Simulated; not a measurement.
# Br2Zr2, a composed functional: a self-consistent calculation at fixed positions

Program: an electronic-structure code (development build), plane waves with its own PAW datasets. The cell is a crystal's, with a point defect. It was generated, and needn't be a real material.

## Input

Lengths are in Å, energies in eV and positions fractional. Keys for the starting density, mixing and convergence are left out.

```yaml
crystal:
  lattice:
    - [3.424622, 0.03075, -0.017324]
    - [-1.68568, 2.986288, 0.007204]
    - [-1.749707, 0.980683, 8.930434]
  atoms:
    - { symbol: Br, position: [0.221616, 0.785609, 0.627311] }
    - { symbol: Zr, position: [0.79194, 0.201926, 0.376774] }
    - { symbol: Br, position: [0.385899, 0.607999, 0.176446] }
    - { symbol: Zr, position: [0.59747, 0.383363, 0.826621] }
kpoints:
  mp_grid: { grid: [6, 6, 2], shift: [0.0, 0.5, 0.5] }
magnetization:
  spin_polarized: false
scf:
  occupations: { method: fermi_dirac, width: 0.1108 }
  lower_state_search: "off"
hamiltonian:
  pseudopotentials: { kind: paw }
  xc: { exchange: { pbe: 0.69, rpw86: 0.31 }, correlation: pbe }
basis:
  ecutwfc: 420
```

## Result

- Free energy: -13980.6604 eV per cell, -3495.1651 eV per atom (its zero depends on the PAW datasets)
- Energy extrapolated to zero smearing: -13980.5668 eV per cell
- Valence electrons: 38
- k-points at the start of the run: 36
- Spin: not polarised

Electrons near each atom are the smooth valence density's integral over a sphere (radii in Å: Br 1.40, Zr 1.40). The spheres may overlap, only waves up to 11 Å⁻¹ are summed, and the values aren't ionic charges.

| Atom | Electrons |
|---|---|
| Br 1 | 6.35 |
| Zr 2 | 10.12 |
| Br 3 | 6.23 |
| Zr 4 | 10.04 |

Long-wave Fourier components of the smooth valence density, as its integral over the cell times exp(-iG·r), in electrons:

| h k l | d, Å | Re | Im |
|---|---|---|---|
| 0 0 1 | 8.922 | -4.29 | 0.90 |
| 0 0 2 | 4.461 | -7.69 | 7.23 |
| 0 1 0 | 2.983 | -4.11 | -4.93 |
| 1 0 0 | 2.976 | -4.80 | 4.34 |
| 0 0 3 | 2.974 | -2.59 | -2.76 |
| 1 -1 -1 | 2.937 | -4.17 | -5.09 |
| 1 0 -1 | 2.931 | -5.63 | 1.56 |
| 0 1 1 | 2.928 | -5.23 | -1.48 |
| 1 -1 0 | 2.877 | -5.30 | -0.79 |
| 0 1 -1 | 2.739 | -3.28 | 3.59 |
| 1 0 1 | 2.726 | -2.74 | -4.22 |
| 1 -1 -2 | 2.709 | -3.10 | 3.26 |
| 1 0 -2 | 2.626 | 13.6 | 0.36 |
| 0 1 2 | 2.617 | 13.6 | 0.38 |

This state isn't known to be the ground state.
